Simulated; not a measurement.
# K2Nb2O6, PBE +U: a self-consistent calculation at fixed positions

Program: an electronic-structure code (development build), plane waves with its own PAW datasets. The cell is a known structure type with other elements put in, at an estimated volume. It was generated, and needn't be a real material.

## Input

Lengths are in Å, energies in eV and positions fractional. Keys for the starting density, mixing and convergence are left out.

```yaml
crystal:
  lattice:
    - [4.0000657, 0.0, 0.0]
    - [0.0, 4.0000657, 0.0]
    - [0.0, 0.0, 8.0001314]
  atoms:
    - { symbol: K, position: [0.5, 0.5, 0.25] }
    - { symbol: K, position: [0.5, 0.5, 0.75] }
    - { symbol: Nb, position: [0.0, 0.0, 0.0] }
    - { symbol: Nb, position: [0.0, 0.0, 0.5] }
    - { symbol: O, position: [0.0, 0.0, 0.25] }
    - { symbol: O, position: [0.0, 0.0, 0.75] }
    - { symbol: O, position: [0.5, 0.0, 0.0] }
    - { symbol: O, position: [0.5, 0.0, 0.5] }
    - { symbol: O, position: [0.0, 0.5, 0.0] }
    - { symbol: O, position: [0.0, 0.5, 0.5] }
kpoints:
  mp_grid: { grid: [5, 5, 3], shift: [0.0, 0.0, 0.5] }
magnetization:
  spin_polarized: true
scf:
  occupations: { method: fermi_dirac }
hamiltonian:
  pseudopotentials: { kind: paw }
  xc: pbe
  hubbard:
    projectors: all-electron-ortho-atomic
    sites: [{ species: Nb, l: d, u_eff: 2.44 }]
    double_counting: amf
basis:
  ecutwfc: 420
```

## Result

- Free energy: -15595.0435 eV per cell, -1559.5044 eV per atom (its zero depends on the PAW datasets)
- Energy extrapolated to zero smearing: -15595.0435 eV per cell
- Valence electrons: 80
- k-points at the start of the run: 12
- Spin: collinear, with every site's spin moment under 0.01 μB

Electrons near each atom are the smooth valence density's integral over a sphere (radii in Å: K 1.40, Nb 1.40, O 0.95). The spheres may overlap, only waves up to 11 Å⁻¹ are summed, and the values aren't ionic charges.

| Atom | Electrons |
|---|---|
| K 1 | 7.94 |
| K 2 | 7.94 |
| Nb 3 | 11.91 |
| Nb 4 | 11.91 |
| O 5 | 5.75 |
| O 6 | 5.75 |
| O 7 | 5.75 |
| O 8 | 5.75 |
| O 9 | 5.75 |
| O 10 | 5.75 |

Long-wave Fourier components of the smooth valence density, as its integral over the cell times exp(-iG·r), in electrons:

| h k l | d, Å | Re | Im |
|---|---|---|---|
| 0 0 2 | 4.000 | 14.7 | 0.00 |
| 0 1 0 | 4.000 | 14.7 | 0.00 |
| 1 0 0 | 4.000 | 14.7 | 0.00 |
| 0 1 2 | 2.829 | 13.2 | 0.00 |
| 0 1 -2 | 2.829 | 13.2 | 0.00 |
| 1 0 2 | 2.829 | 13.2 | 0.00 |
| 1 0 -2 | 2.829 | 13.2 | 0.00 |
| 1 1 0 | 2.829 | 13.2 | 0.00 |
| 1 -1 0 | 2.829 | 13.2 | 0.00 |
| 1 1 2 | 2.309 | -19.7 | 0.00 |
| 1 1 -2 | 2.309 | -19.7 | 0.00 |
| 1 -1 2 | 2.309 | -19.7 | 0.00 |
| 1 -1 -2 | 2.309 | -19.7 | 0.00 |
| 0 0 4 | 2.000 | 31.6 | 0.00 |

This state isn't known to be the ground state.
